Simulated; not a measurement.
# O6La2Mo, a composed functional: a self-consistent calculation at fixed positions

Program: an electronic-structure code (development build), plane waves with its own PAW datasets. The cell is a slab in vacuum. It was generated, and needn't be a real material.

## Input

Lengths are in Å, energies in eV and positions fractional. Keys for the starting density, mixing and convergence are left out.

```yaml
crystal:
  lattice:
    - [4.090313, 0.0, 0.0]
    - [-2.23051, 8.519668, 0.0]
    - [0.0, 0.0, 19.60213098]
  atoms:
    - { symbol: O, position: [0.21405, 0.910982, 0.4629148] }
    - { symbol: O, position: [0.359348, 0.20091, 0.53981936] }
    - { symbol: O, position: [0.748634, 0.972126, 0.56401753] }
    - { symbol: O, position: [0.823477, 0.142, 0.44001491] }
    - { symbol: O, position: [0.796532, 0.587225, 0.55448487] }
    - { symbol: O, position: [0.257482, 0.52259, 0.45220791] }
    - { symbol: La, position: [0.84266, 0.677157, 0.43362632] }
    - { symbol: La, position: [0.222516, 0.439916, 0.56637368] }
    - { symbol: Mo, position: [0.538235, 0.059428, 0.50141109] }
kpoints:
  mp_grid: { grid: [5, 2, 1], shift: [0.0, 0.5, 0.0] }
magnetization:
  spin_polarized: false
scf:
  occupations: { method: fermi_dirac }
  lower_state_search: "off"
hamiltonian:
  pseudopotentials: { kind: paw }
  xc: { exchange: r2scan, correlation: pbesol }
efield:
  axis: 3
  dipole_correction: true
basis:
  ecutwfc: 500
```

## Result

- Free energy: -20951.3149 eV per cell, -2327.9239 eV per atom (its zero depends on the PAW datasets)
- Energy extrapolated to zero smearing: -20951.3149 eV per cell
- Valence electrons: 72
- k-points at the start of the run: 5
- Spin: not polarised

Electrons near each atom are the smooth valence density's integral over a sphere (radii in Å: O 0.95, La 1.40, Mo 1.40). The spheres may overlap, only waves up to 11 Å⁻¹ are summed, and the values aren't ionic charges.

| Atom | Electrons |
|---|---|
| O 1 | 5.83 |
| O 2 | 5.83 |
| O 3 | 5.69 |
| O 4 | 5.78 |
| O 5 | 5.64 |
| O 6 | 5.65 |
| La 7 | 8.14 |
| La 8 | 8.18 |
| Mo 9 | 14.55 |

Long-wave Fourier components of the smooth valence density, as its integral over the cell times exp(-iG·r), in electrons:

| h k l | d, Å | Re | Im |
|---|---|---|---|
| 0 0 1 | 19.602 | -67.4 | 0.64 |
| 0 0 2 | 9.801 | 54.7 | -1.07 |
| 0 1 0 | 8.520 | 4.61 | -1.91 |
| 0 1 1 | 7.814 | -1.74 | 0.88 |
| 0 1 -1 | 7.814 | -8.79 | 3.49 |
| 0 0 3 | 6.534 | -37.2 | 1.15 |
| 0 1 2 | 6.430 | 0.73 | -0.60 |
| 0 1 -2 | 6.430 | 13.1 | -5.18 |
| 0 1 3 | 5.185 | -1.39 | 0.97 |
| 0 1 -3 | 5.185 | -16.5 | 6.45 |
| 0 0 4 | 4.901 | 18.7 | -0.86 |
| 0 2 0 | 4.260 | 17.6 | -15.4 |
| 0 1 4 | 4.248 | 2.93 | -1.67 |
| 0 1 -4 | 4.248 | 18.0 | -6.96 |

This state isn't known to be the ground state.
